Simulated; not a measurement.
# Co2MgGd2, r2SCAN: a self-consistent calculation at fixed positions

Program: an electronic-structure code (development build), plane waves with its own PAW datasets. The cell is a known structure type with other elements put in, then strained and with its atoms displaced. It was generated, and needn't be a real material.

## Input

Lengths are in Å, energies in eV and positions fractional. Keys for the starting density, mixing and convergence are left out.

```yaml
crystal:
  lattice:
    - [-2.096547, 2.797653, 4.311847]
    - [4.236572, 0.061771, -0.018938]
    - [2.179438, 2.850576, -4.306142]
  atoms:
    - { symbol: Co, position: [0.716058, 0.485629, 0.750436] }
    - { symbol: Co, position: [0.290681, 0.549377, 0.229265] }
    - { symbol: Mg, position: [0.021198, 0.97675, 0.074086] }
    - { symbol: Gd, position: [0.256977, 0.716821, 0.658983] }
    - { symbol: Gd, position: [0.647407, 0.266919, 0.194515] }
kpoints:
  mp_grid: { grid: [4, 5, 4], shift: [0.5, 0.5, 0.5] }
magnetization:
  spin_polarized: false
scf:
  occupations: { method: fermi_dirac }
  lower_state_search: standard
hamiltonian:
  pseudopotentials: { kind: paw }
  xc: r2scan
basis:
  ecutwfc: 500
```

## Result

- Free energy: -30863.7165 eV per cell, -6172.7433 eV per atom (its zero depends on the PAW datasets)
- Energy extrapolated to zero smearing: -30863.5193 eV per cell
- Valence electrons: 80
- k-points at the start of the run: 40
- Spin: not polarised

Electrons near each atom are the smooth valence density's integral over a sphere (radii in Å: Co 1.39, Mg 1.40, Gd 1.40). The spheres may overlap, only waves up to 11 Å⁻¹ are summed, and the values aren't ionic charges.

| Atom | Electrons |
|---|---|
| Co 1 | 16.56 |
| Co 2 | 16.62 |
| Mg 3 | 9.29 |
| Gd 4 | 15.91 |
| Gd 5 | 16.02 |

Long-wave Fourier components of the smooth valence density, as its integral over the cell times exp(-iG·r), in electrons:

| h k l | d, Å | Re | Im |
|---|---|---|---|
| 1 0 0 | 4.725 | -7.70 | -3.79 |
| 0 0 1 | 4.715 | 6.82 | -5.07 |
| 1 0 -1 | 4.299 | 11.9 | 4.19 |
| 1 -1 -1 | 3.813 | -6.19 | -2.31 |
| 0 1 0 | 3.786 | -23.5 | 3.98 |
| 0 1 1 | 3.437 | -8.95 | -13.6 |
| 1 -1 0 | 3.341 | -11.4 | -6.96 |
| 1 0 1 | 2.823 | -4.28 | 8.47 |
| 1 -1 -2 | 2.692 | 12.6 | -4.64 |
| 1 1 0 | 2.677 | 34.1 | 5.22 |
| 2 -1 -1 | 2.649 | 25.2 | 1.35 |
| 0 1 -1 | 2.627 | 16.4 | -2.53 |
| 2 0 -1 | 2.558 | 7.65 | 4.34 |
| 1 0 -2 | 2.554 | 20.7 | -2.16 |

This state isn't known to be the ground state.
